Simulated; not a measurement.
# SbNi, a composed functional: a self-consistent calculation at fixed positions

Program: an electronic-structure code (development build), plane waves with its own PAW datasets. The cell is a known structure type with other elements put in, at an estimated volume. It was generated, and needn't be a real material.

## Input

Lengths are in Å, energies in eV and positions fractional. Keys for the starting density, mixing and convergence are left out.

```yaml
crystal:
  lattice:
    - [3.186688, 0.0, 0.0]
    - [0.0, 3.186688, 0.0]
    - [0.0, 0.0, 3.186688]
  atoms:
    - { symbol: Sb, position: [0.5, 0.5, 0.5] }
    - { symbol: Ni, position: [0.0, 0.0, 0.0] }
kpoints:
  mp_grid: { grid: [6, 6, 6], shift: [0.5, 0.5, 0.5] }
magnetization:
  spin_polarized: false
scf:
  occupations: { method: fermi_dirac }
  lower_state_search: "off"
hamiltonian:
  pseudopotentials: { kind: paw }
  xc: { exchange: { rpbe: 0.27, rpw86: 0.73 }, correlation: pbe }
basis:
  ecutwfc: 420
```

## Result

- Free energy: -12384.0499 eV per cell, -6192.0249 eV per atom (its zero depends on the PAW datasets)
- Energy extrapolated to zero smearing: -12384.0295 eV per cell
- Valence electrons: 33
- k-points at the start of the run: 10
- Spin: not polarised

Electrons near each atom are the smooth valence density's integral over a sphere (radii in Å: Sb 1.40, Ni 1.38). The spheres may overlap, only waves up to 11 Å⁻¹ are summed, and the values aren't ionic charges.

| Atom | Electrons |
|---|---|
| Sb 1 | 13.23 |
| Ni 2 | 17.68 |

Long-wave Fourier components of the smooth valence density, as its integral over the cell times exp(-iG·r), in electrons:

| h k l | d, Å | Re | Im |
|---|---|---|---|
| 0 0 1 | 3.187 | 4.74 | 0.00 |
| 0 1 0 | 3.187 | 4.74 | 0.00 |
| 1 0 0 | 3.187 | 4.74 | 0.00 |
| 0 1 1 | 2.253 | 18.2 | 0.00 |
| 0 1 -1 | 2.253 | 18.2 | 0.00 |
| 1 0 1 | 2.253 | 18.2 | 0.00 |
| 1 0 -1 | 2.253 | 18.2 | 0.00 |
| 1 1 0 | 2.253 | 18.2 | 0.00 |
| 1 -1 0 | 2.253 | 18.2 | 0.00 |
| 1 1 1 | 1.840 | 4.47 | 0.00 |
| 1 1 -1 | 1.840 | 4.47 | 0.00 |
| 1 -1 1 | 1.840 | 4.47 | 0.00 |
| 1 -1 -1 | 1.840 | 4.47 | 0.00 |
| 0 0 2 | 1.593 | 12.8 | 0.00 |

This state isn't known to be the ground state.
